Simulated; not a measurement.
# HfTe4Cu2Cs2, PBE: a self-consistent calculation at fixed positions

Program: an electronic-structure code (development build), plane waves with its own PAW datasets. The cell is a known structure type with other elements put in, then strained and with its atoms displaced. It was generated, and needn't be a real material.

## Input

Lengths are in Å, energies in eV and positions fractional. Keys for the starting density, mixing and convergence are left out.

```yaml
crystal:
  lattice:
    - [6.329213, 0.048721, 0.066512]
    - [3.107845, -7.227922, -0.001968]
    - [-0.066615, -0.030281, -6.392266]
  atoms:
    - { symbol: Hf, position: [0.034186, 0.947612, 0.005752] }
    - { symbol: Te, position: [0.123419, 0.20912, 0.248822] }
    - { symbol: Te, position: [0.828884, 0.787418, 0.253398] }
    - { symbol: Te, position: [0.34872, 0.787531, 0.780074] }
    - { symbol: Te, position: [0.675435, 0.220103, 0.770981] }
    - { symbol: Cu, position: [0.986158, 0.990862, 0.511177] }
    - { symbol: Cu, position: [0.484897, 0.983031, 0.988235] }
    - { symbol: Cs, position: [0.522913, 0.480883, 0.314624] }
    - { symbol: Cs, position: [0.009252, 0.507846, 0.759663] }
kpoints:
  mp_grid: { grid: [3, 3, 3], shift: [0.0, 0.5, 0.0] }
magnetization:
  spin_polarized: false
scf:
  occupations: { method: fermi_dirac, width: 0.0115 }
  lower_state_search: "off"
hamiltonian:
  pseudopotentials: { kind: paw }
  xc: pbe
basis:
  ecutwfc: 420
```

## Result

- Free energy: -68238.0590 eV per cell, -7582.0066 eV per atom (its zero depends on the PAW datasets)
- Energy extrapolated to zero smearing: -68238.0590 eV per cell
- Valence electrons: 146
- k-points at the start of the run: 14
- Spin: not polarised

Electrons near each atom are the smooth valence density's integral over a sphere (radii in Å: Hf 1.40, Te 1.40, Cu 1.40, Cs 1.40). The spheres may overlap, only waves up to 11 Å⁻¹ are summed, and the values aren't ionic charges.

| Atom | Electrons |
|---|---|
| Hf 1 | 24.19 |
| Te 2 | 14.16 |
| Te 3 | 14.24 |
| Te 4 | 14.44 |
| Te 5 | 14.17 |
| Cu 6 | 18.33 |
| Cu 7 | 18.44 |
| Cs 8 | 6.71 |
| Cs 9 | 6.71 |

Long-wave Fourier components of the smooth valence density, as its integral over the cell times exp(-iG·r), in electrons:

| h k l | d, Å | Re | Im |
|---|---|---|---|
| 0 1 0 | 7.251 | 57.3 | 10.0 |
| 0 0 1 | 6.391 | 25.3 | 1.85 |
| 1 0 0 | 5.833 | 24.6 | -0.90 |
| 1 1 0 | 5.767 | 25.7 | -2.58 |
| 0 1 1 | 4.817 | 22.6 | 8.76 |
| 0 1 -1 | 4.772 | 23.5 | 8.11 |
| 1 0 -1 | 4.358 | -14.1 | 9.44 |
| 1 1 -1 | 4.314 | -9.79 | -26.1 |
| 1 0 1 | 4.260 | -10.2 | -26.3 |
| 1 1 1 | 4.250 | -12.3 | 17.6 |
| 1 -1 0 | 3.870 | 16.1 | -6.82 |
| 1 2 0 | 3.813 | 16.5 | -0.05 |
| 0 2 0 | 3.626 | 15.1 | 18.0 |
| 1 -1 -1 | 3.341 | -19.8 | 36.4 |

This state isn't known to be the ground state.
